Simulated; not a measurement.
# KScS2, CAM-B3LYP: a self-consistent calculation at fixed positions

Program: an electronic-structure code (development build), plane waves with its own PAW datasets. The cell is strained, with displaced atoms. It was generated, and needn't be a real material.

## Input

Lengths are in Å, energies in eV and positions fractional. Keys for the starting density, mixing and convergence are left out.

```yaml
crystal:
  lattice:
    - [3.820536, -0.049996, -0.03281]
    - [-1.953566, 3.400919, -0.021115]
    - [-0.03347, -2.332922, 7.23016]
  atoms:
    - { symbol: K, position: [0.054683, 0.028012, 0.971969] }
    - { symbol: Sc, position: [0.510495, 0.030901, 0.498425] }
    - { symbol: S, position: [0.148733, 0.451177, 0.674466] }
    - { symbol: S, position: [0.782665, 0.537705, 0.307119] }
kpoints:
  mp_grid: { grid: [3, 3, 2], shift: [0, 0, 0] }
magnetization:
  spin_polarized: false
scf:
  occupations: { method: fermi_dirac }
hamiltonian:
  pseudopotentials: { kind: paw }
  xc: cam_b3lyp
basis:
  ecutwfc: 420
```

## Result

The hybrid ran on the mesh above. Its free energy and density were then corrected to a 6×6×3 mesh, by adding the change that a BLYP run showed between the two meshes.

- Free energy: -5507.1293 eV per cell, -1376.7823 eV per atom (its zero depends on the PAW datasets)
- Valence electrons: 32
- k-points at the start of the run: 10
- Spin: not polarised

Electrons near each atom are the smooth valence density's integral over a sphere (radii in Å: K 1.40, Sc 1.40, S 1.32). The spheres may overlap, only waves up to 11 Å⁻¹ are summed, and the values aren't ionic charges.

| Atom | Electrons |
|---|---|
| K 1 | 7.86 |
| Sc 2 | 9.56 |
| S 3 | 5.56 |
| S 4 | 5.45 |

Long-wave Fourier components of the smooth valence density, as its integral over the cell times exp(-iG·r), in electrons:

| h k l | d, Å | Re | Im |
|---|---|---|---|
| 0 0 1 | 7.203 | -6.23 | 0.98 |
| 0 0 2 | 3.602 | 7.77 | 1.60 |
| 0 1 -1 | 3.346 | -0.48 | -0.55 |
| 1 -1 0 | 3.324 | -2.20 | -1.94 |
| 1 0 0 | 3.237 | 1.05 | -0.83 |
| 1 -1 1 | 3.206 | 6.85 | -0.28 |
| 0 1 0 | 3.200 | 5.83 | -2.43 |
| 1 0 -1 | 3.168 | 5.16 | -4.13 |
| 0 1 -2 | 2.892 | 14.5 | -4.10 |
| 1 -1 -1 | 2.860 | 15.3 | -0.31 |
| 1 0 1 | 2.776 | 13.4 | -0.24 |
| 1 0 -2 | 2.650 | -0.47 | -2.16 |
| 1 -1 2 | 2.648 | 2.24 | 1.02 |
| 0 1 1 | 2.631 | 1.63 | 1.26 |

This state isn't known to be the ground state.
